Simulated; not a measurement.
# Rh3Cr2MoAs3, LDA: a self-consistent calculation at fixed positions

Program: an electronic-structure code (development build), plane waves with its own PAW datasets. The cell is a crystal's, with a point defect. It was generated, and needn't be a real material.

## Input

Lengths are in Å, energies in eV and positions fractional. Keys for the starting density, mixing and convergence are left out.

```yaml
crystal:
  lattice:
    - [6.50252, -0.05654, 0.011585]
    - [-3.300225, 5.72869, -0.103115]
    - [0.006747, -0.065449, 3.758068]
  atoms:
    - { symbol: Rh, position: [0.245965, 0.994324, 0.984162] }
    - { symbol: Rh, position: [0.732959, 0.725372, 0.02809] }
    - { symbol: Rh, position: [0.043778, 0.253774, 0.980725] }
    - { symbol: Cr, position: [0.623571, 0.97572, 0.54472] }
    - { symbol: Mo, position: [0.443659, 0.410935, 0.518079] }
    - { symbol: Cr, position: [0.994629, 0.582612, 0.48785] }
    - { symbol: As, position: [0.011737, 0.020871, 0.392029] }
    - { symbol: As, position: [0.381798, 0.663381, 0.043861] }
    - { symbol: As, position: [0.709777, 0.327574, 0.976829] }
kpoints:
  mp_grid: { grid: [3, 3, 5], shift: [0.0, 0.5, 0.5] }
magnetization:
  spin_polarized: false
scf:
  occupations: { method: fermi_dirac }
  lower_state_search: "off"
hamiltonian:
  pseudopotentials: { kind: paw }
  xc: lda
basis:
  ecutwfc: 420
```

## Result

- Free energy: -44643.2100 eV per cell, -4960.3567 eV per atom (its zero depends on the PAW datasets)
- Energy extrapolated to zero smearing: -44642.9770 eV per cell
- Valence electrons: 138
- k-points at the start of the run: 23
- Spin: not polarised

Electrons near each atom are the smooth valence density's integral over a sphere (radii in Å: Rh 1.40, Cr 1.40, Mo 1.40, As 1.40). The spheres may overlap, only waves up to 11 Å⁻¹ are summed, and the values aren't ionic charges.

| Atom | Electrons |
|---|---|
| Rh 1 | 16.42 |
| Rh 2 | 16.86 |
| Rh 3 | 16.73 |
| Cr 4 | 13.26 |
| Mo 5 | 12.57 |
| Cr 6 | 13.09 |
| As 7 | 15.14 |
| As 8 | 14.80 |
| As 9 | 14.38 |

Long-wave Fourier components of the smooth valence density, as its integral over the cell times exp(-iG·r), in electrons:

| h k l | d, Å | Re | Im |
|---|---|---|---|
| 0 1 0 | 5.697 | 3.86 | 0.09 |
| 1 -1 0 | 5.689 | 12.7 | 4.63 |
| 1 0 0 | 5.606 | 5.77 | 3.80 |
| 0 0 1 | 3.756 | 20.4 | -4.86 |
| 1 -2 0 | 3.304 | 10.4 | -2.06 |
| 1 1 0 | 3.255 | 5.35 | -16.0 |
| 2 -1 0 | 3.251 | 3.69 | -7.55 |
| 0 1 -1 | 3.187 | -9.44 | 0.55 |
| 1 -1 1 | 3.164 | 3.42 | -8.03 |
| 1 0 -1 | 3.141 | -1.70 | 3.26 |
| 1 -1 -1 | 3.106 | 0.40 | 9.45 |
| 1 0 1 | 3.100 | -5.68 | -10.2 |
| 0 1 1 | 3.088 | 3.58 | -3.04 |
| 0 2 0 | 2.849 | 6.03 | -3.52 |

This state isn't known to be the ground state.
